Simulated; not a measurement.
# Hg2Na6, r2SCAN: a self-consistent calculation at fixed positions

Program: an electronic-structure code (development build), plane waves with its own PAW datasets. The cell is a known structure type with other elements put in, then strained and with its atoms displaced. It was generated, and needn't be a real material.

## Input

Lengths are in Å, energies in eV and positions fractional. Keys for the starting density, mixing and convergence are left out.

```yaml
crystal:
  lattice:
    - [2.755283, 4.4807, -0.025791]
    - [-2.723829, 4.46254, 0.023922]
    - [-0.087975, -0.001909, 9.866069]
  atoms:
    - { symbol: Hg, position: [0.361247, 0.352935, 0.245427] }
    - { symbol: Hg, position: [0.659714, 0.681082, 0.738039] }
    - { symbol: Na, position: [0.948516, 0.009426, 0.253223] }
    - { symbol: Na, position: [0.987937, 0.007079, 0.751641] }
    - { symbol: Na, position: [0.319875, 0.324378, 0.578014] }
    - { symbol: Na, position: [0.655539, 0.685103, 0.095524] }
    - { symbol: Na, position: [0.395027, 0.292944, 0.939171] }
    - { symbol: Na, position: [0.682661, 0.637154, 0.430077] }
kpoints:
  mp_grid: { grid: [4, 4, 2], shift: [0.5, 0.0, 0.0] }
magnetization:
  spin_polarized: false
scf:
  occupations: { method: methfessel_paxton, width: 0.0405 }
  lower_state_search: "off"
hamiltonian:
  pseudopotentials: { kind: paw }
  xc: r2scan
basis:
  ecutwfc: 500
```

## Result

- Free energy: -36588.0372 eV per cell, -4573.5046 eV per atom (its zero depends on the PAW datasets)
- Energy extrapolated to zero smearing: -36588.0373 eV per cell
- Valence electrons: 94
- k-points at the start of the run: 16
- Spin: not polarised

Electrons near each atom are the smooth valence density's integral over a sphere (radii in Å: Hg 1.40, Na 1.40). The spheres may overlap, only waves up to 11 Å⁻¹ are summed, and the values aren't ionic charges.

| Atom | Electrons |
|---|---|
| Hg 1 | 18.59 |
| Hg 2 | 18.57 |
| Na 3 | 8.30 |
| Na 4 | 8.28 |
| Na 5 | 8.23 |
| Na 6 | 8.25 |
| Na 7 | 8.24 |
| Na 8 | 8.25 |

Long-wave Fourier components of the smooth valence density, as its integral over the cell times exp(-iG·r), in electrons:

| h k l | d, Å | Re | Im |
|---|---|---|---|
| 0 0 1 | 9.865 | -1.27 | -1.31 |
| 0 0 2 | 4.932 | -31.0 | -5.34 |
| 1 0 0 | 4.686 | -21.1 | 6.00 |
| 0 1 0 | 4.657 | -14.8 | -0.39 |
| 1 1 0 | 4.471 | -12.1 | 4.10 |
| 1 0 -1 | 4.258 | 9.01 | -2.75 |
| 0 1 1 | 4.236 | -11.4 | 2.60 |
| 1 0 1 | 4.207 | -15.1 | 1.30 |
| 0 1 -1 | 4.187 | 17.7 | -5.97 |
| 1 1 -1 | 4.073 | -16.5 | 7.70 |
| 1 1 1 | 4.072 | 19.3 | -0.73 |
| 1 0 -2 | 3.424 | -5.44 | -6.29 |
| 0 1 2 | 3.412 | -4.27 | -1.10 |
| 1 0 2 | 3.371 | -6.91 | -2.04 |

This state isn't known to be the ground state.
